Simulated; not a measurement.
# GaMn3N, HSE06: a self-consistent calculation at fixed positions

Program: an electronic-structure code (development build), plane waves with its own PAW datasets. The cell is strained, with displaced atoms. It was generated, and needn't be a real material.

## Input

Lengths are in Å, energies in eV and positions fractional. Keys for the starting density, mixing and convergence are left out.

```yaml
crystal:
  lattice:
    - [3.889762, 0.018484, 0.011487]
    - [0.018484, 3.888311, 0.013146]
    - [0.011487, 0.013146, 3.879607]
  atoms:
    - { symbol: Ga, position: [0.991185, 0.995961, 0.993652], spin: 0.0 }
    - { symbol: Mn, position: [0.996009, 0.493359, 0.491187], spin: 4.5 }
    - { symbol: Mn, position: [0.47926, 0.987105, 0.508027], spin: 4.5 }
    - { symbol: Mn, position: [0.506595, 0.481276, 0.006268], spin: 4.5 }
    - { symbol: "N", position: [0.491242, 0.494377, 0.505085], spin: 0.0 }
kpoints:
  mp_grid: { grid: [5, 5, 5], shift: [0, 0, 0] }
magnetization:
  spin_polarized: true
scf:
  occupations: { method: fermi_dirac, width: 0.0596 }
hamiltonian:
  pseudopotentials: { kind: paw }
  xc: hse06
basis:
  ecutwfc: 420
```

## Result

- Free energy: -15862.2348 eV per cell, -3172.4470 eV per atom (its zero depends on the PAW datasets)
- Energy extrapolated to zero smearing: -15862.2242 eV per cell
- Valence electrons: 63
- k-points at the start of the run: 63
- Spin: collinear
- Total spin moment of the cell: about 3.7 μB

Electrons near each atom are the smooth valence density's integral over a sphere (radii in Å: Ga 1.40, Mn 1.40, N 1.02). The spheres may overlap, only waves up to 11 Å⁻¹ are summed, and the values aren't ionic charges. The spin moments are the program's own, from other spheres that don't overlap.

| Atom | Electrons | Spin moment, μB |
|---|---|---|
| Ga 1 | 12.35 | -0.07 |
| Mn 2 | 14.96 | -3.26 |
| Mn 3 | 14.94 | 3.28 |
| Mn 4 | 14.94 | 3.30 |
| N 5 | 5.31 | -0.03 |

Long-wave Fourier components of the smooth valence density, as the integral over the cell of the density times exp(-iG·r), in electrons:

| h k l | d, Å | Re | Im |
|---|---|---|---|
| 1 0 0 | 3.890 | -5.32 | -0.40 |
| 0 1 0 | 3.888 | -5.43 | -0.80 |
| 0 0 1 | 3.880 | -5.46 | 0.01 |
| 1 1 0 | 2.763 | 2.19 | -0.99 |
| 0 1 1 | 2.756 | 1.96 | 0.46 |
| 1 0 1 | 2.755 | 2.01 | 1.69 |
| 1 0 -1 | 2.739 | 1.83 | 2.50 |
| 0 1 -1 | 2.737 | 2.17 | -2.89 |
| 1 -1 0 | 2.737 | 1.88 | -1.55 |
| 1 1 1 | 2.260 | 30.1 | 3.45 |
| 1 1 -1 | 2.241 | 29.7 | 3.23 |
| 1 -1 -1 | 2.237 | 29.9 | -0.98 |
| 1 -1 1 | 2.236 | 29.8 | -0.78 |
| 2 0 0 | 1.945 | 30.4 | 2.61 |

This state isn't known to be the ground state.
